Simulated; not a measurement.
# Au4Si4Nb4, PBE: a self-consistent calculation at fixed positions

Program: an electronic-structure code (development build), plane waves with its own PAW datasets. The cell is a known structure type with other elements put in, then strained and with its atoms displaced. It was generated, and needn't be a real material.

## Input

Lengths are in Å, energies in eV and positions fractional. Keys for the starting density, mixing and convergence are left out.

```yaml
crystal:
  lattice:
    - [6.712203, -0.006657, 0.020673]
    - [-0.003908, 3.9446, 0.035099]
    - [0.023614, 0.068294, 7.588712]
  atoms:
    - { symbol: Au, position: [0.168343, 0.246392, 0.586721] }
    - { symbol: Au, position: [0.365907, 0.760692, 0.064282] }
    - { symbol: Au, position: [0.623709, 0.237255, 0.932192] }
    - { symbol: Au, position: [0.845268, 0.719982, 0.421215] }
    - { symbol: Si, position: [0.765892, 0.267663, 0.622679] }
    - { symbol: Si, position: [0.761706, 0.726213, 0.136421] }
    - { symbol: Si, position: [0.271466, 0.250883, 0.872691] }
    - { symbol: Si, position: [0.219167, 0.719363, 0.373528] }
    - { symbol: Nb, position: [0.039609, 0.243319, 0.160814] }
    - { symbol: Nb, position: [0.471596, 0.723357, 0.649312] }
    - { symbol: Nb, position: [0.515872, 0.272062, 0.32174] }
    - { symbol: Nb, position: [0.988106, 0.799507, 0.828516] }
kpoints:
  mp_grid: { grid: [3, 5, 3], shift: [0.0, 0.0, 0.0] }
magnetization:
  spin_polarized: false
scf:
  occupations: { method: fermi_dirac }
  lower_state_search: "off"
hamiltonian:
  pseudopotentials: { kind: paw }
  xc: pbe
basis:
  ecutwfc: 420
```

## Result

- Free energy: -73351.7329 eV per cell, -6112.6444 eV per atom (its zero depends on the PAW datasets)
- Energy extrapolated to zero smearing: -73351.6386 eV per cell
- Valence electrons: 144
- k-points at the start of the run: 23
- Spin: not polarised

Electrons near each atom are the smooth valence density's integral over a sphere (radii in Å: Au 1.40, Si 1.40, Nb 1.40). The spheres may overlap, only waves up to 11 Å⁻¹ are summed, and the values aren't ionic charges.

| Atom | Electrons |
|---|---|
| Au 1 | 18.22 |
| Au 2 | 18.13 |
| Au 3 | 18.09 |
| Au 4 | 18.23 |
| Si 5 | 3.62 |
| Si 6 | 3.80 |
| Si 7 | 4.03 |
| Si 8 | 3.70 |
| Nb 9 | 11.25 |
| Nb 10 | 11.25 |
| Nb 11 | 11.20 |
| Nb 12 | 11.20 |

Long-wave Fourier components of the smooth valence density, as its integral over the cell times exp(-iG·r), in electrons:

| h k l | d, Å | Re | Im |
|---|---|---|---|
| 0 0 1 | 7.588 | 1.21 | 0.23 |
| 1 0 0 | 6.712 | -4.98 | -4.30 |
| 1 0 1 | 5.043 | -10.8 | -0.66 |
| 1 0 -1 | 5.012 | -18.6 | -1.28 |
| 0 1 0 | 3.944 | -0.79 | -0.76 |
| 0 0 2 | 3.794 | 16.4 | -2.25 |
| 0 1 1 | 3.526 | 7.97 | 1.60 |
| 0 1 -1 | 3.474 | 5.03 | -5.36 |
| 1 -1 0 | 3.404 | 5.89 | -3.85 |
| 1 1 0 | 3.397 | -1.00 | -0.28 |
| 2 0 0 | 3.356 | 10.6 | -0.13 |
| 1 0 2 | 3.312 | -36.0 | 0.73 |
| 1 0 -2 | 3.294 | 25.1 | -0.18 |
| 1 1 1 | 3.123 | 26.3 | 4.97 |

This state isn't known to be the ground state.
